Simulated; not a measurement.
# CoO6Ba2Ca, PBE: a self-consistent calculation at fixed positions

Program: an electronic-structure code (development build), plane waves with its own PAW datasets. The cell is a known structure type with other elements put in, then strained and with its atoms displaced. It was generated, and needn't be a real material.

## Input

Lengths are in Å, energies in eV and positions fractional. Keys for the starting density, mixing and convergence are left out.

```yaml
crystal:
  lattice:
    - [0.001588, 4.205043, 4.202257]
    - [4.212262, 0.008157, 4.195688]
    - [4.20457, 4.190782, 0.015849]
  atoms:
    - { symbol: Co, position: [0.508473, 0.492899, 0.500497] }
    - { symbol: O, position: [0.732036, 0.261995, 0.266161] }
    - { symbol: O, position: [0.264964, 0.728914, 0.275117] }
    - { symbol: O, position: [0.267846, 0.730777, 0.7322] }
    - { symbol: O, position: [0.730127, 0.268948, 0.735518] }
    - { symbol: O, position: [0.265549, 0.268613, 0.737432] }
    - { symbol: O, position: [0.736367, 0.731135, 0.267745] }
    - { symbol: Ba, position: [0.251314, 0.262194, 0.241621] }
    - { symbol: Ba, position: [0.7457, 0.752484, 0.753849] }
    - { symbol: Ca, position: [0.998252, 0.997596, 0.00538] }
kpoints:
  mp_grid: { grid: [4, 4, 4], shift: [0.5, 0.5, 0.0] }
magnetization:
  spin_polarized: false
scf:
  occupations: { method: fermi_dirac }
  lower_state_search: "off"
hamiltonian:
  pseudopotentials: { kind: paw }
  xc: pbe
basis:
  ecutwfc: 420
```

## Result

- Free energy: -22250.9423 eV per cell, -2225.0942 eV per atom (its zero depends on the PAW datasets)
- Energy extrapolated to zero smearing: -22250.6997 eV per cell
- Valence electrons: 83
- k-points at the start of the run: 32
- Spin: not polarised

Electrons near each atom are the smooth valence density's integral over a sphere (radii in Å: Co 1.39, O 0.95, Ba 1.40, Ca 1.40). The spheres may overlap, only waves up to 11 Å⁻¹ are summed, and the values aren't ionic charges.

| Atom | Electrons |
|---|---|
| Co 1 | 17.34 |
| O 2 | 5.55 |
| O 3 | 5.53 |
| O 4 | 5.53 |
| O 5 | 5.55 |
| O 6 | 5.53 |
| O 7 | 5.55 |
| Ba 8 | 7.34 |
| Ba 9 | 7.34 |
| Ca 10 | 8.90 |

Long-wave Fourier components of the smooth valence density, as its integral over the cell times exp(-iG·r), in electrons:

| h k l | d, Å | Re | Im |
|---|---|---|---|
| 1 1 1 | 4.857 | -10.3 | 0.12 |
| 1 0 0 | 4.854 | -10.6 | 0.85 |
| 0 1 0 | 4.844 | -11.1 | -0.55 |
| 0 0 1 | 4.832 | -10.1 | -0.16 |
| 0 1 1 | 4.208 | 20.9 | 0.07 |
| 1 0 1 | 4.194 | 21.0 | -1.21 |
| 1 1 0 | 4.191 | 21.0 | 1.00 |
| 1 2 1 | 2.973 | 16.1 | -0.32 |
| 1 -1 0 | 2.973 | 16.1 | -0.80 |
| 2 1 1 | 2.972 | 16.1 | -0.41 |
| 1 1 2 | 2.968 | 16.1 | -0.71 |
| 1 0 -1 | 2.966 | 16.0 | -0.01 |
| 0 1 -1 | 2.957 | 16.0 | 0.12 |
| 1 2 2 | 2.537 | -5.99 | -0.26 |

This state isn't known to be the ground state.
